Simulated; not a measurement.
# Ir4Er2, r2SCAN: a self-consistent calculation at fixed positions

Program: an electronic-structure code (development build), plane waves with its own PAW datasets. The cell is a known structure type with other elements put in, at an estimated volume. It was generated, and needn't be a real material.

## Input

Lengths are in Å, energies in eV and positions fractional. Keys for the starting density, mixing and convergence are left out.

```yaml
crystal:
  lattice:
    - [0.0, 3.796544, 3.796544]
    - [3.796544, 0.0, 3.796544]
    - [3.796544, 3.796544, 0.0]
  atoms:
    - { symbol: Ir, position: [0.625, 0.625, 0.625] }
    - { symbol: Ir, position: [0.125, 0.625, 0.625] }
    - { symbol: Ir, position: [0.625, 0.625, 0.125] }
    - { symbol: Ir, position: [0.625, 0.125, 0.625] }
    - { symbol: Er, position: [0.0, 0.0, 0.0] }
    - { symbol: Er, position: [0.25, 0.25, 0.25] }
kpoints:
  mp_grid: { grid: [4, 4, 4], shift: [0.0, 0.0, 0.0] }
magnetization:
  spin_polarized: false
scf:
  occupations: { method: gaussian, width: 0.0416 }
  lower_state_search: standard
hamiltonian:
  pseudopotentials: { kind: paw }
  xc: r2scan
basis:
  ecutwfc: 500
```

## Result

- Free energy: -71992.3085 eV per cell, -11998.7181 eV per atom (its zero depends on the PAW datasets)
- Energy extrapolated to zero smearing: -71992.2851 eV per cell
- Valence electrons: 112
- k-points at the start of the run: 36 (the crystal's symmetry wasn't imposed)
- Spin: not polarised

Electrons near each atom are the smooth valence density's integral over a sphere (radii in Å: Ir 1.40, Er 1.40). The spheres may overlap, only waves up to 11 Å⁻¹ are summed, and the values aren't ionic charges.

| Atom | Electrons |
|---|---|
| Ir 1 | 16.10 |
| Ir 2 | 16.10 |
| Ir 3 | 16.10 |
| Ir 4 | 16.10 |
| Er 5 | 20.01 |
| Er 6 | 20.01 |

Long-wave Fourier components of the smooth valence density, as its integral over the cell times exp(-iG·r), in electrons:

| h k l | d, Å | Re | Im |
|---|---|---|---|
| 0 0 1 | 4.384 | -0.91 | 0.91 |
| 0 1 0 | 4.384 | -0.91 | 0.91 |
| 1 0 0 | 4.384 | -0.91 | 0.91 |
| 1 1 1 | 4.384 | -0.91 | -0.91 |
| 0 1 -1 | 2.685 | 26.7 | 0.00 |
| 1 0 -1 | 2.685 | 26.7 | 0.00 |
| 1 1 2 | 2.685 | 26.7 | 0.00 |
| 1 2 1 | 2.685 | 26.7 | 0.00 |
| 1 -1 0 | 2.685 | 26.7 | 0.00 |
| 2 1 1 | 2.685 | 26.7 | 0.00 |
| 0 1 2 | 2.289 | 21.9 | 21.9 |
| 0 2 1 | 2.289 | 21.9 | 21.9 |
| 1 0 2 | 2.289 | 21.9 | 21.9 |
| 1 1 -1 | 2.289 | 21.9 | -21.9 |

This state isn't known to be the ground state.
